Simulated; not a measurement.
# Ba2CuWO6, r2SCAN: a self-consistent calculation at fixed positions

Program: an electronic-structure code (development build), plane waves with its own PAW datasets. The cell is a slab in vacuum. It was generated, and needn't be a real material.

## Input

Lengths are in Å, energies in eV and positions fractional. Keys for the starting density, mixing and convergence are left out.

```yaml
crystal:
  lattice:
    - [5.90875, 0.0, 0.0]
    - [0.53148, -6.040533, 0.0]
    - [0.0, 0.0, 19.49510331]
  atoms:
    - { symbol: Ba, position: [0.136273, 0.356611, 0.56399308] }
    - { symbol: Ba, position: [0.632572, 0.889712, 0.53776257] }
    - { symbol: Cu, position: [0.12828, 0.884318, 0.43600692], spin: 1.0 }
    - { symbol: W, position: [0.640422, 0.360003, 0.44629603], spin: 1.0 }
    - { symbol: O, position: [0.14021, 0.866794, 0.54588114] }
    - { symbol: O, position: [0.896845, 0.117258, 0.45171219] }
    - { symbol: O, position: [0.612415, 0.422756, 0.53757848] }
    - { symbol: O, position: [0.392018, 0.589631, 0.43712124] }
    - { symbol: O, position: [0.395605, 0.148042, 0.44333861] }
    - { symbol: O, position: [0.851218, 0.590177, 0.43821443] }
kpoints:
  mp_grid: { grid: [3, 3, 1], shift: [0.5, 0.0, 0.0] }
magnetization:
  spin_polarized: true
scf:
  occupations: { method: cold, width: 0.0779 }
hamiltonian:
  pseudopotentials: { kind: paw }
  xc: r2scan
efield:
  axis: 3
  dipole_correction: true
  amplitude: 0.018
basis:
  ecutwfc: 500
```

## Result

- Free energy: -32370.2276 eV per cell, -3237.0228 eV per atom (its zero depends on the PAW datasets)
- Energy extrapolated to zero smearing: -32370.2276 eV per cell
- Valence electrons: 89
- k-points at the start of the run: 5
- Spin: collinear
- Total spin moment of the cell: about 1.0 μB

Electrons near each atom are the smooth valence density's integral over a sphere (radii in Å: Ba 1.40, Cu 1.40, W 1.40, O 0.95). The spheres may overlap, only waves up to 11 Å⁻¹ are summed, and the values aren't ionic charges. The spin moments are the program's own, from other spheres that don't overlap.

| Atom | Electrons | Spin moment, μB |
|---|---|---|
| Ba 1 | 7.27 | 0.00 |
| Ba 2 | 7.34 | 0.00 |
| Cu 3 | 18.20 | 0.60 |
| W 4 | 12.96 | 0.00 |
| O 5 | 5.50 | 0.19 |
| O 6 | 5.68 | 0.08 |
| O 7 | 5.75 | 0.00 |
| O 8 | 5.62 | 0.06 |
| O 9 | 5.61 | 0.02 |
| O 10 | 5.61 | 0.01 |

Long-wave Fourier components of the smooth valence density, as its integral over the cell times exp(-iG·r), in electrons:

| h k l | d, Å | Re | Im |
|---|---|---|---|
| 0 0 1 | 19.495 | -82.6 | -11.4 |
| 0 0 2 | 9.748 | 65.0 | 20.8 |
| 0 0 3 | 6.498 | -40.2 | -26.4 |
| 0 1 0 | 6.040 | 3.76 | 1.40 |
| 1 0 0 | 5.886 | 3.10 | -3.88 |
| 0 1 1 | 5.770 | -1.96 | -3.08 |
| 0 1 -1 | 5.770 | -5.32 | 0.70 |
| 1 0 1 | 5.635 | -3.14 | 2.07 |
| 1 0 -1 | 5.635 | -1.84 | 4.02 |
| 0 1 2 | 5.135 | 0.49 | 4.02 |
| 0 1 -2 | 5.135 | 5.96 | -2.87 |
| 1 0 2 | 5.039 | 2.16 | 1.25 |
| 1 0 -2 | 5.039 | -0.51 | -2.80 |
| 0 0 4 | 4.874 | 13.5 | 27.4 |

This state isn't known to be the ground state.
